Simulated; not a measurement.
# V2O6B2, a composed functional: a self-consistent calculation at fixed positions

Program: an electronic-structure code (development build), plane waves with its own PAW datasets. The cell is a known structure type with other elements put in, at an estimated volume. It was generated, and needn't be a real material.

## Input

Lengths are in Å, energies in eV and positions fractional. Keys for the starting density, mixing and convergence are left out.

```yaml
crystal:
  lattice:
    - [2.289499, 3.965524, 0.0]
    - [-2.289499, 3.965524, 0.0]
    - [0.0, -2.643683, 4.749551]
  atoms:
    - { symbol: V, position: [0.0, 0.0, 0.0] }
    - { symbol: V, position: [0.5, 0.5, 0.5] }
    - { symbol: O, position: [0.95, 0.25, 0.75] }
    - { symbol: O, position: [0.55, 0.95, 0.75] }
    - { symbol: O, position: [0.25, 0.55, 0.75] }
    - { symbol: O, position: [0.05, 0.75, 0.25] }
    - { symbol: O, position: [0.45, 0.05, 0.25] }
    - { symbol: O, position: [0.75, 0.45, 0.25] }
    - { symbol: B, position: [0.25, 0.25, 0.75] }
    - { symbol: B, position: [0.75, 0.75, 0.25] }
kpoints:
  mp_grid: { grid: [3, 3, 3], shift: [0, 0, 0] }
magnetization:
  spin_polarized: false
scf:
  occupations: { method: methfessel_paxton, width: 0.0206 }
hamiltonian:
  pseudopotentials: { kind: paw }
  xc:
    exchange: pbe
    correlation: pbe
    exx: [{ coeff: 0.161, omega: 0.676 }, { coeff: 0.138 }]
basis:
  ecutwfc: 420
```

## Result

The hybrid ran on the mesh above. Its free energy and density were then corrected to a 5×5×4 mesh, by adding the change that a PBE run showed between the two meshes.

- Free energy: -9545.4329 eV per cell, -954.5433 eV per atom (its zero depends on the PAW datasets)
- Valence electrons: 68
- k-points at the start of the run: 6
- Spin: not polarised

Electrons near each atom are the smooth valence density's integral over a sphere (radii in Å: V 1.40, O 0.95, B 1.15). The spheres may overlap, only waves up to 11 Å⁻¹ are summed, and the values aren't ionic charges.

| Atom | Electrons |
|---|---|
| V 1 | 12.82 |
| V 2 | 12.82 |
| O 3 | 5.95 |
| O 4 | 5.95 |
| O 5 | 5.95 |
| O 6 | 5.95 |
| O 7 | 5.95 |
| O 8 | 5.95 |
| B 9 | 5.36 |
| B 10 | 5.36 |

Long-wave Fourier components of the smooth valence density, as its integral over the cell times exp(-iG·r), in electrons:

| h k l | d, Å | Re | Im |
|---|---|---|---|
| 0 1 -1 | 3.465 | 11.5 | 0.00 |
| 1 0 -1 | 3.465 | 11.5 | 0.00 |
| 1 1 0 | 3.465 | 11.5 | 0.00 |
| 0 1 1 | 2.650 | 20.1 | 0.00 |
| 1 0 1 | 2.650 | 20.1 | 0.00 |
| 1 1 -2 | 2.650 | 20.1 | 0.00 |
| 0 0 2 | 2.375 | -10.4 | 0.00 |
| 1 2 -1 | 2.289 | 4.09 | 0.00 |
| 1 -1 0 | 2.289 | 4.09 | 0.00 |
| 2 1 -1 | 2.289 | 4.09 | 0.00 |
| 1 2 0 | 2.062 | -15.9 | 0.00 |
| 1 2 -2 | 2.062 | 15.9 | 0.00 |
| 1 -1 1 | 2.062 | -15.9 | 0.00 |
| 1 -1 -1 | 2.062 | 15.9 | 0.00 |

This state isn't known to be the ground state.
